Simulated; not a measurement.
# Ge2F2Be2, PBE: a self-consistent calculation at fixed positions

Program: an electronic-structure code (development build), plane waves with its own PAW datasets. The cell is a known structure type with other elements put in, at an estimated volume. It was generated, and needn't be a real material.

## Input

Lengths are in Å, energies in eV and positions fractional. Keys for the starting density, mixing and convergence are left out.

```yaml
crystal:
  lattice:
    - [3.573691, 0.0, 0.0]
    - [0.0, 3.573691, 0.0]
    - [0.0, 0.0, 5.92819]
  atoms:
    - { symbol: Ge, position: [0.0, 0.5, 0.7783] }
    - { symbol: Ge, position: [0.5, 0.0, 0.2217] }
    - { symbol: F, position: [0.0, 0.5, 0.353] }
    - { symbol: F, position: [0.5, 0.0, 0.647] }
    - { symbol: Be, position: [0.0, 0.0, 0.0] }
    - { symbol: Be, position: [0.5, 0.5, 0.0] }
kpoints:
  mp_grid: { grid: [5, 5, 3], shift: [0.5, 0.5, 0.0] }
magnetization:
  spin_polarized: false
scf:
  occupations: { method: gaussian, width: 0.0337 }
  lower_state_search: "off"
hamiltonian:
  pseudopotentials: { kind: paw }
  xc: pbe
basis:
  ecutwfc: 420
```

## Result

- Free energy: -10387.2331 eV per cell, -1731.2055 eV per atom (its zero depends on the PAW datasets)
- Energy extrapolated to zero smearing: -10387.2326 eV per cell
- Valence electrons: 46
- k-points at the start of the run: 12
- Spin: not polarised

Electrons near each atom are the smooth valence density's integral over a sphere (radii in Å: Ge 1.40, F 0.96, Be 1.31). The spheres may overlap, only waves up to 11 Å⁻¹ are summed, and the values aren't ionic charges.

| Atom | Electrons |
|---|---|
| Ge 1 | 12.85 |
| Ge 2 | 12.85 |
| F 3 | 6.61 |
| F 4 | 6.61 |
| Be 5 | 2.26 |
| Be 6 | 2.26 |

Long-wave Fourier components of the smooth valence density, as its integral over the cell times exp(-iG·r), in electrons:

| h k l | d, Å | Re | Im |
|---|---|---|---|
| 0 0 1 | 5.928 | -0.60 | 0.00 |
| 0 1 1 | 3.061 | 0.00 | -10.2 |
| 0 1 -1 | 3.061 | 0.00 | 10.2 |
| 1 0 1 | 3.061 | 0.00 | 10.2 |
| 1 0 -1 | 3.061 | 0.00 | -10.2 |
| 0 0 2 | 2.964 | -19.5 | 0.00 |
| 1 1 0 | 2.527 | -26.5 | 0.00 |
| 1 -1 0 | 2.527 | -26.5 | 0.00 |
| 1 1 1 | 2.325 | 2.98 | 0.00 |
| 1 1 -1 | 2.325 | 2.98 | 0.00 |
| 1 -1 1 | 2.325 | 2.98 | 0.00 |
| 1 -1 -1 | 2.325 | 2.98 | 0.00 |
| 0 1 2 | 2.281 | 0.00 | -14.5 |
| 0 1 -2 | 2.281 | 0.00 | 14.5 |

This state isn't known to be the ground state.
